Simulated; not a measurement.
# O6TaYBa2, PBEsol: a self-consistent calculation at fixed positions

Program: an electronic-structure code (development build), plane waves with its own PAW datasets. The cell is a slab in vacuum. It was generated, and needn't be a real material.

## Input

Lengths are in Å, energies in eV and positions fractional. Keys for the starting density, mixing and convergence are left out.

```yaml
crystal:
  lattice:
    - [5.917465, 0.0, 0.0]
    - [2.960886, -5.13069, 0.0]
    - [0.0, 0.0, 20.72922823]
  atoms:
    - { symbol: O, position: [0.063999, 0.022644, 0.53075185] }
    - { symbol: O, position: [0.185861, 0.685928, 0.41004903] }
    - { symbol: O, position: [0.669053, 0.718729, 0.41417381] }
    - { symbol: O, position: [0.561952, 0.026236, 0.53595613] }
    - { symbol: Ta, position: [0.193323, 0.222242, 0.58995097] }
    - { symbol: O, position: [0.045877, 0.524039, 0.52939579] }
    - { symbol: O, position: [0.662417, 0.246864, 0.41058838] }
    - { symbol: "Y", position: [0.87258, 0.87067, 0.4786419] }
    - { symbol: Ba, position: [0.537692, 0.527653, 0.53422891] }
    - { symbol: Ba, position: [0.193468, 0.223401, 0.41427489] }
kpoints:
  mp_grid: { grid: [4, 4, 1], shift: [0.0, 0.5, 0.0] }
magnetization:
  spin_polarized: false
scf:
  occupations: { method: cold, width: 0.0729 }
  lower_state_search: "off"
hamiltonian:
  pseudopotentials: { kind: paw }
  xc: pbesol
efield:
  axis: 3
  dipole_correction: true
  amplitude: -0.093
basis:
  ecutwfc: 420
```

## Result

- Free energy: -28691.5671 eV per cell, -2869.1567 eV per atom (its zero depends on the PAW datasets)
- Energy extrapolated to zero smearing: -28691.5651 eV per cell
- Valence electrons: 80
- k-points at the start of the run: 8
- Spin: not polarised

Electrons near each atom are the smooth valence density's integral over a sphere (radii in Å: O 0.95, Ta 1.40, Y 1.40, Ba 1.40). The spheres may overlap, only waves up to 11 Å⁻¹ are summed, and the values aren't ionic charges.

| Atom | Electrons |
|---|---|
| O 1 | 5.63 |
| O 2 | 5.42 |
| O 3 | 5.39 |
| O 4 | 5.62 |
| Ta 5 | 11.00 |
| O 6 | 5.67 |
| O 7 | 5.36 |
| Y 8 | 9.61 |
| Ba 9 | 7.35 |
| Ba 10 | 7.33 |

Long-wave Fourier components of the smooth valence density, as the integral over the cell of the density times exp(-iG·r), in electrons:

| h k l | d, Å | Re | Im |
|---|---|---|---|
| 0 0 1 | 20.729 | -72.0 | -3.48 |
| 0 0 2 | 10.365 | 51.3 | 5.14 |
| 0 0 3 | 6.910 | -25.5 | -3.61 |
| 0 0 4 | 5.182 | 2.93 | -1.35 |
| 0 1 0 | 5.131 | 4.23 | -4.80 |
| 1 1 0 | 5.127 | -9.00 | 3.24 |
| 1 0 0 | 5.125 | 6.78 | -4.85 |
| 0 1 1 | 4.980 | 1.08 | 4.35 |
| 0 1 -1 | 4.980 | -9.61 | 1.82 |
| 1 1 1 | 4.977 | 11.5 | -7.69 |
| 1 1 -1 | 4.977 | 3.62 | 0.08 |
| 1 0 1 | 4.975 | -1.65 | 4.55 |
| 1 0 -1 | 4.975 | -11.2 | 1.94 |
| 0 1 2 | 4.598 | -4.56 | -0.84 |

This state isn't known to be the ground state.
